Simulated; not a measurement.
# Tb2Zn2, r2SCAN +U: a self-consistent calculation at fixed positions

Program: an electronic-structure code (development build), plane waves with its own PAW datasets. The cell matches entry 1527842 of the Crystallography Open Database, at 0.995 times its volume per atom.

## Input

Lengths are in Å, energies in eV and positions fractional. Keys for the starting density, mixing and convergence are left out.

```yaml
crystal:
  lattice:
    - [3.55510515, 0.0, 3.55510515]
    - [0.0, 3.55510515, 0.0]
    - [3.55510515, 0.0, -3.55510515]
  atoms:
    - { symbol: Tb, position: [0.0, 0.0, 0.0] }
    - { symbol: Tb, position: [0.5, 0.0, 0.5] }
    - { symbol: Zn, position: [0.0, 0.5, 0.5] }
    - { symbol: Zn, position: [0.5, 0.5, 0.0] }
kpoints:
  mp_grid: { grid: [4, 5, 4], shift: [0.5, 0.0, 0.5] }
magnetization:
  spin_polarized: true
scf:
  occupations: { method: fermi_dirac, width: 0.0637 }
hamiltonian:
  pseudopotentials: { kind: paw }
  xc: r2scan
  hubbard:
    projectors: all-electron-ortho-atomic
    sites: [{ species: Tb, l: f, u_eff: 4.04 }]
basis:
  ecutwfc: 500
```

## Result

- Free energy: -26566.4601 eV per cell, -6641.6150 eV per atom (its zero depends on the PAW datasets)
- Energy extrapolated to zero smearing: -26566.4449 eV per cell
- Valence electrons: 62
- k-points at the start of the run: 9
- Spin: collinear
- Total spin moment of the cell: about 13.7 μB

Electrons near each atom are the smooth valence density's integral over a sphere (radii in Å: Tb 1.40, Zn 1.40). The spheres may overlap, only waves up to 11 Å⁻¹ are summed, and the values aren't ionic charges. The spin moments are the program's own, from other spheres that don't overlap.

| Atom | Electrons | Spin moment, μB |
|---|---|---|
| Tb 1 | 16.78 | 6.37 |
| Tb 2 | 16.78 | 6.37 |
| Zn 3 | 11.30 | 0.06 |
| Zn 4 | 11.30 | 0.06 |

Long-wave Fourier components of the smooth valence density, as its integral over the cell times exp(-iG·r), in electrons:

| h k l | d, Å | Re | Im |
|---|---|---|---|
| 0 1 0 | 3.555 | 7.31 | 0.00 |
| 1 0 1 | 3.555 | 7.32 | 0.00 |
| 1 0 -1 | 3.555 | 7.32 | 0.00 |
| 0 0 2 | 2.514 | 34.7 | 0.00 |
| 1 1 1 | 2.514 | 34.7 | 0.00 |
| 1 1 -1 | 2.514 | 34.7 | 0.00 |
| 1 -1 1 | 2.514 | 34.7 | 0.00 |
| 1 -1 -1 | 2.514 | 34.7 | 0.00 |
| 2 0 0 | 2.514 | 34.7 | 0.00 |
| 0 1 2 | 2.053 | 2.92 | 0.00 |
| 0 1 -2 | 2.053 | 2.92 | 0.00 |
| 2 1 0 | 2.053 | 2.92 | 0.00 |
| 2 -1 0 | 2.053 | 2.92 | 0.00 |
| 0 2 0 | 1.778 | 24.3 | 0.00 |

This state isn't known to be the ground state. An open f shell has many self-consistent states, and a run often ends in a higher one.
